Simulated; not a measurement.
# Ag2NiF4, PBE +U: a self-consistent calculation at fixed positions

Program: an electronic-structure code (development build), plane waves with its own PAW datasets. The cell is a known structure type with other elements put in, then strained and with its atoms displaced. It was generated, and needn't be a real material.

## Input

Lengths are in Å, energies in eV and positions fractional. Keys for the starting density, mixing and convergence are left out.

```yaml
crystal:
  lattice:
    - [0.000844, 3.699869, -0.005416]
    - [3.697336, 0.000844, 0.005013]
    - [1.840916, 1.859189, -6.036626]
  atoms:
    - { symbol: Ag, position: [0.393617, 0.346304, 0.310382] }
    - { symbol: Ag, position: [0.651885, 0.602776, 0.731294] }
    - { symbol: Ni, position: [0.982439, 0.995982, 0.012036] }
    - { symbol: F, position: [0.507659, 0.982891, 0.991421] }
    - { symbol: F, position: [0.995356, 0.566097, 0.982148] }
    - { symbol: F, position: [0.147444, 0.100891, 0.69135] }
    - { symbol: F, position: [0.852771, 0.78109, 0.308132] }
kpoints:
  mp_grid: { grid: [5, 5, 3], shift: [0.0, 0.5, 0.5] }
magnetization:
  spin_polarized: true
scf:
  occupations: { method: fermi_dirac }
hamiltonian:
  pseudopotentials: { kind: paw }
  xc: pbe
  hubbard:
    projectors: all-electron-ortho-atomic
    sites: [{ species: Ni, l: d, u_eff: 2.69 }]
basis:
  ecutwfc: 420
```

## Result

- Free energy: -24248.8976 eV per cell, -3464.1282 eV per atom (its zero depends on the PAW datasets)
- Energy extrapolated to zero smearing: -24248.8932 eV per cell
- Valence electrons: 84
- k-points at the start of the run: 38
- Spin: collinear
- Total spin moment of the cell: about 2.0 μB

Electrons near each atom are the smooth valence density's integral over a sphere (radii in Å: Ag 1.40, Ni 1.38, F 0.96). The spheres may overlap, only waves up to 11 Å⁻¹ are summed, and the values aren't ionic charges. The spin moments are the program's own, from other spheres that don't overlap.

| Atom | Electrons | Spin moment, μB |
|---|---|---|
| Ag 1 | 17.84 | 0.00 |
| Ag 2 | 17.88 | 0.01 |
| Ni 3 | 19.45 | 1.53 |
| F 4 | 6.82 | 0.07 |
| F 5 | 6.89 | 0.08 |
| F 6 | 6.70 | 0.04 |
| F 7 | 6.74 | 0.05 |

Eigenvalues of the Hubbard occupation matrices (spin up; spin down):

- Ni 3 3d: 0.98 0.99 0.99 1.00 1.00; 0.15 0.18 0.99 0.99 1.00

Long-wave Fourier components of the smooth valence density, as its integral over the cell times exp(-iG·r), in electrons:

| h k l | d, Å | Re | Im |
|---|---|---|---|
| 0 0 1 | 6.036 | 16.5 | 0.96 |
| 1 0 1 | 3.540 | 6.13 | 5.34 |
| 0 1 0 | 3.538 | 1.53 | 2.55 |
| 1 0 0 | 3.535 | 2.25 | 4.79 |
| 0 1 1 | 3.533 | 6.24 | 4.06 |
| 0 0 2 | 3.018 | -5.73 | 5.52 |
| 1 0 2 | 2.728 | 23.2 | -8.42 |
| 0 1 -1 | 2.726 | 23.7 | 6.41 |
| 1 0 -1 | 2.720 | 23.2 | 2.25 |
| 0 1 2 | 2.719 | 25.7 | -5.46 |
| 1 1 1 | 2.616 | 34.3 | 2.66 |
| 1 -1 0 | 2.615 | 34.1 | -10.8 |
| 1 -1 1 | 2.403 | -5.18 | 1.70 |
| 1 1 2 | 2.400 | -9.51 | 0.77 |

This state isn't known to be the ground state.
